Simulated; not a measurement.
# Se8Al4Li4, r2SCAN: a self-consistent calculation at fixed positions

Program: an electronic-structure code (development build), plane waves with its own PAW datasets. The cell is strained, with displaced atoms. It was generated, and needn't be a real material.

## Input

Lengths are in Å, energies in eV and positions fractional. Keys for the starting density, mixing and convergence are left out.

```yaml
crystal:
  lattice:
    - [6.69888, -0.035724, 0.220343]
    - [-0.04328, 8.172722, -0.169349]
    - [0.21068, -0.133655, 6.258328]
  atoms:
    - { symbol: Se, position: [0.040283, 0.126805, 0.657004] }
    - { symbol: Se, position: [0.920286, 0.890329, 0.137773] }
    - { symbol: Se, position: [0.434415, 0.639698, 0.134558] }
    - { symbol: Se, position: [0.57468, 0.403611, 0.610935] }
    - { symbol: Se, position: [0.411371, 0.117213, 0.094511] }
    - { symbol: Se, position: [0.612732, 0.866194, 0.591086] }
    - { symbol: Se, position: [0.073767, 0.635589, 0.634586] }
    - { symbol: Se, position: [0.899841, 0.367777, 0.092852] }
    - { symbol: Al, position: [0.066331, 0.13862, 0.004426] }
    - { symbol: Al, position: [0.906694, 0.881763, 0.511864] }
    - { symbol: Al, position: [0.457561, 0.616799, 0.454828] }
    - { symbol: Al, position: [0.591218, 0.371633, 0.974544] }
    - { symbol: Li, position: [0.072546, 0.630983, 0.987052] }
    - { symbol: Li, position: [0.910536, 0.389134, 0.469304] }
    - { symbol: Li, position: [0.40943, 0.108166, 0.510745] }
    - { symbol: Li, position: [0.57984, 0.890129, 0.988874] }
kpoints:
  mp_grid: { grid: [3, 3, 3], shift: [0.0, 0.5, 0.0] }
magnetization:
  spin_polarized: false
scf:
  occupations: { method: fermi_dirac, width: 0.0224 }
  lower_state_search: "off"
hamiltonian:
  pseudopotentials: { kind: paw }
  xc: r2scan
basis:
  ecutwfc: 500
```

## Result

- Free energy: -46823.3478 eV per cell, -2926.4592 eV per atom (its zero depends on the PAW datasets)
- Energy extrapolated to zero smearing: -46823.3478 eV per cell
- Valence electrons: 152
- k-points at the start of the run: 14
- Spin: not polarised

Electrons near each atom are the smooth valence density's integral over a sphere (radii in Å: Se 1.40, Al 1.40, Li 1.40). The spheres may overlap, only waves up to 11 Å⁻¹ are summed, and the values aren't ionic charges.

| Atom | Electrons |
|---|---|
| Se 1 | 15.36 |
| Se 2 | 15.28 |
| Se 3 | 15.37 |
| Se 4 | 15.37 |
| Se 5 | 15.20 |
| Se 6 | 15.48 |
| Se 7 | 15.17 |
| Se 8 | 15.42 |
| Al 9 | 2.57 |
| Al 10 | 2.79 |
| Al 11 | 2.69 |
| Al 12 | 2.24 |
| Li 13 | 3.03 |
| Li 14 | 2.97 |
| Li 15 | 2.68 |
| Li 16 | 3.09 |

Long-wave Fourier components of the smooth valence density, as the integral over the cell of the density times exp(-iG·r), in electrons:

| h k l | d, Å | Re | Im |
|---|---|---|---|
| 0 1 0 | 8.167 | 1.48 | 3.21 |
| 1 0 0 | 6.688 | 2.03 | 8.98 |
| 0 0 1 | 6.244 | 2.23 | 2.12 |
| 1 -1 0 | 5.196 | 3.40 | 3.45 |
| 1 1 0 | 5.153 | 3.42 | -3.61 |
| 0 1 -1 | 5.063 | -0.06 | -3.16 |
| 0 1 1 | 4.864 | 7.16 | -7.99 |
| 1 0 1 | 4.722 | 2.04 | 2.16 |
| 1 0 -1 | 4.420 | 1.93 | -11.9 |
| 1 -1 1 | 4.156 | -5.11 | -1.70 |
| 0 2 0 | 4.083 | 2.38 | -0.80 |
| 1 1 1 | 4.023 | -3.04 | -5.40 |
| 1 1 -1 | 3.927 | 0.74 | -4.18 |
| 1 -1 -1 | 3.849 | -6.67 | -2.93 |

This state isn't known to be the ground state.
